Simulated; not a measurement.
# TaCuN2, HSE06: a self-consistent calculation at fixed positions

Program: an electronic-structure code (development build), plane waves with its own PAW datasets. The cell matches entry 4030363 of the Crystallography Open Database, at 0.965 times its volume per atom.

## Input

Lengths are in Å, energies in eV and positions fractional. Keys for the starting density, mixing and convergence are left out.

```yaml
crystal:
  lattice:
    - [1.54954629, 0.89463569, 5.74426099]
    - [-1.54954629, 0.89463569, 5.74426099]
    - [0.0, -1.7892615, 5.74426099]
  atoms:
    - { symbol: Ta, position: [0.5, 0.5, 0.5], spin: 0.0 }
    - { symbol: Cu, position: [0.0, 0.0, 0.0], spin: 1.0 }
    - { symbol: "N", position: [0.119, 0.119, 0.119], spin: 0.0 }
    - { symbol: "N", position: [0.881, 0.881, 0.881], spin: 0.0 }
kpoints:
  mp_grid: { grid: [4, 4, 4], shift: [0, 0, 0] }
magnetization:
  spin_polarized: true
scf:
  occupations: { method: fermi_dirac }
hamiltonian:
  pseudopotentials: { kind: paw }
  xc: hse06
basis:
  ecutwfc: 420
```

## Result

The hybrid ran on the mesh above. Its free energy and density were then corrected to a 7×7×7 mesh, by adding the change that a PBE run showed between the two meshes.

- Free energy: -17325.3967 eV per cell, -4331.3492 eV per atom (its zero depends on the PAW datasets)
- Valence electrons: 42
- k-points at the start of the run: 13
- Spin: collinear, with every site's spin moment under 0.01 μB

Electrons near each atom are the smooth valence density's integral over a sphere (radii in Å: Ta 1.40, Cu 1.40, N 1.02). The spheres may overlap, only waves up to 11 Å⁻¹ are summed, and the values aren't ionic charges.

| Atom | Electrons |
|---|---|
| Ta 1 | 12.37 |
| Cu 2 | 18.47 |
| N 3 | 5.32 |
| N 4 | 5.32 |

Long-wave Fourier components of the smooth valence density, as its integral over the cell times exp(-iG·r), in electrons:

| h k l | d, Å | Re | Im |
|---|---|---|---|
| 1 1 1 | 5.744 | 1.36 | 0.00 |
| 2 2 2 | 2.872 | 19.0 | 0.00 |
| 0 0 1 | 2.652 | 12.9 | 0.00 |
| 0 1 0 | 2.652 | 12.9 | 0.00 |
| 1 0 0 | 2.652 | 12.9 | 0.00 |
| 0 1 1 | 2.562 | 19.2 | 0.00 |
| 1 0 1 | 2.562 | 19.2 | 0.00 |
| 1 1 0 | 2.562 | 19.2 | 0.00 |
| 1 1 2 | 2.278 | 11.8 | 0.00 |
| 1 2 1 | 2.278 | 11.8 | 0.00 |
| 2 1 1 | 2.278 | 11.8 | 0.00 |
| 2 1 2 | 2.118 | 4.17 | 0.00 |
| 1 2 2 | 2.118 | 4.17 | 0.00 |
| 2 2 1 | 2.118 | 4.17 | 0.00 |

This state isn't known to be the ground state.
